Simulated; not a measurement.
# Te4CdSe2, PBE: a self-consistent calculation at fixed positions

Program: an electronic-structure code (development build), plane waves with its own PAW datasets. The cell is a known structure type with other elements put in, then strained and with its atoms displaced. It was generated, and needn't be a real material.

## Input

Lengths are in Å, energies in eV and positions fractional. Keys for the starting density, mixing and convergence are left out.

```yaml
crystal:
  lattice:
    - [-0.111271, 6.296373, 0.132769]
    - [6.352505, -0.111271, 0.051866]
    - [3.06794, 2.957705, -6.085733]
  atoms:
    - { symbol: Te, position: [0.330165, 0.383224, 0.789443] }
    - { symbol: Te, position: [0.675757, 0.135514, 0.219299] }
    - { symbol: Te, position: [0.870115, 0.87637, 0.787065] }
    - { symbol: Te, position: [0.065987, 0.607223, 0.26552] }
    - { symbol: Cd, position: [0.992329, 0.970906, 0.051962] }
    - { symbol: Se, position: [0.759889, 0.23567, 0.488114] }
    - { symbol: Se, position: [0.469744, 0.450466, 0.044249] }
kpoints:
  mp_grid: { grid: [3, 3, 3], shift: [0.5, 0.5, 0.5] }
magnetization:
  spin_polarized: false
scf:
  occupations: { method: fermi_dirac }
  lower_state_search: "off"
hamiltonian:
  pseudopotentials: { kind: paw }
  xc: pbe
basis:
  ecutwfc: 420
```

## Result

- Free energy: -47108.7580 eV per cell, -6729.8226 eV per atom (its zero depends on the PAW datasets)
- Energy extrapolated to zero smearing: -47108.6974 eV per cell
- Valence electrons: 116
- k-points at the start of the run: 14
- Spin: not polarised

Electrons near each atom are the smooth valence density's integral over a sphere (radii in Å: Te 1.40, Cd 1.40, Se 1.40). The spheres may overlap, only waves up to 11 Å⁻¹ are summed, and the values aren't ionic charges.

| Atom | Electrons |
|---|---|
| Te 1 | 14.06 |
| Te 2 | 14.26 |
| Te 3 | 14.06 |
| Te 4 | 14.25 |
| Cd 5 | 19.22 |
| Se 6 | 14.98 |
| Se 7 | 14.93 |

Long-wave Fourier components of the smooth valence density, as its integral over the cell times exp(-iG·r), in electrons:

| h k l | d, Å | Re | Im |
|---|---|---|---|
| 0 0 1 | 6.173 | 24.3 | -11.1 |
| 1 0 0 | 5.705 | 13.7 | 16.8 |
| 0 1 0 | 5.687 | 3.14 | -16.3 |
| 0 1 1 | 5.606 | 1.44 | 9.44 |
| 1 0 1 | 5.508 | 9.40 | -18.9 |
| 1 -1 0 | 4.550 | 16.5 | 2.61 |
| 1 1 1 | 4.390 | 15.0 | 5.04 |
| 1 -1 -1 | 3.696 | 46.7 | -37.7 |
| 1 1 0 | 3.652 | 33.5 | 50.8 |
| 1 -1 1 | 3.631 | 36.7 | 30.8 |
| 1 0 -1 | 3.514 | -6.30 | -6.94 |
| 1 1 2 | 3.508 | 32.6 | -45.2 |
| 0 1 -1 | 3.482 | 6.45 | 8.95 |
| 0 1 2 | 3.426 | 2.02 | -19.0 |

This state isn't known to be the ground state.
